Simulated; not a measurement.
# K6B2P3, r2SCAN: a self-consistent calculation at fixed positions

Program: an electronic-structure code (development build), plane waves with its own PAW datasets. The cell is a crystal's, with a point defect. It was generated, and needn't be a real material.

## Input

Lengths are in Å, energies in eV and positions fractional. Keys for the starting density, mixing and convergence are left out.

```yaml
crystal:
  lattice:
    - [4.926237, 4.481454, 0.189285]
    - [4.922834, -4.477871, 0.090121]
    - [3.14455, -0.09259, -8.381334]
  atoms:
    - { symbol: K, position: [0.157239, 0.246704, 0.51946] }
    - { symbol: K, position: [0.749605, 0.841635, 0.980578] }
    - { symbol: K, position: [0.852988, 0.737373, 0.487529] }
    - { symbol: K, position: [0.263497, 0.157468, 0.009219] }
    - { symbol: B, position: [0.721807, 0.289766, 0.755416] }
    - { symbol: B, position: [0.287463, 0.727039, 0.253284] }
    - { symbol: K, position: [0.340723, 0.660103, 0.755727] }
    - { symbol: K, position: [0.656731, 0.351861, 0.245314] }
    - { symbol: P, position: [0.84502, 0.415933, 0.855935] }
    - { symbol: P, position: [0.406537, 0.850856, 0.35437] }
    - { symbol: P, position: [0.151905, 0.598023, 0.147554] }
kpoints:
  mp_grid: { grid: [3, 3, 2], shift: [0.5, 0.0, 0.5] }
magnetization:
  spin_polarized: false
scf:
  occupations: { method: gaussian, width: 0.0157 }
  lower_state_search: "off"
hamiltonian:
  pseudopotentials: { kind: paw }
  xc: r2scan
total_charge: 2
basis:
  ecutwfc: 500
```

## Result

- Free energy: -11855.0882 eV per cell, -1077.7353 eV per atom (its zero depends on the PAW datasets)
- Energy extrapolated to zero smearing: -11855.0869 eV per cell
- Valence electrons: 73
- k-points at the start of the run: 9
- Spin: not polarised

Electrons near each atom are the smooth valence density's integral over a sphere (radii in Å: K 1.40, B 1.15, P 1.39). The spheres may overlap, only waves up to 11 Å⁻¹ are summed, and the values aren't ionic charges.

| Atom | Electrons |
|---|---|
| K 1 | 7.78 |
| K 2 | 7.80 |
| K 3 | 7.79 |
| K 4 | 7.79 |
| B 5 | 2.58 |
| B 6 | 3.03 |
| K 7 | 7.79 |
| K 8 | 7.78 |
| P 9 | 4.61 |
| P 10 | 4.63 |
| P 11 | 4.46 |

Long-wave Fourier components of the smooth valence density, as its integral over the cell times exp(-iG·r), in electrons:

| h k l | d, Å | Re | Im |
|---|---|---|---|
| 0 0 1 | 8.466 | 3.38 | -2.77 |
| 1 0 0 | 6.485 | -0.04 | -2.46 |
| 0 1 0 | 6.432 | -6.39 | 3.98 |
| 0 1 1 | 5.841 | 1.87 | -3.43 |
| 1 0 1 | 5.765 | -4.24 | 4.63 |
| 1 1 1 | 4.792 | 2.49 | 2.24 |
| 1 0 -1 | 4.694 | -5.14 | -1.02 |
| 1 1 0 | 4.660 | -5.40 | -3.82 |
| 0 1 -1 | 4.616 | 3.96 | -0.41 |
| 1 -1 0 | 4.479 | 2.99 | -0.90 |
| 0 0 2 | 4.233 | 5.92 | 3.53 |
| 0 1 2 | 4.005 | 10.6 | 0.83 |
| 1 -1 -1 | 3.996 | 7.30 | -2.74 |
| 1 0 2 | 3.944 | 7.17 | -2.39 |

This state isn't known to be the ground state.
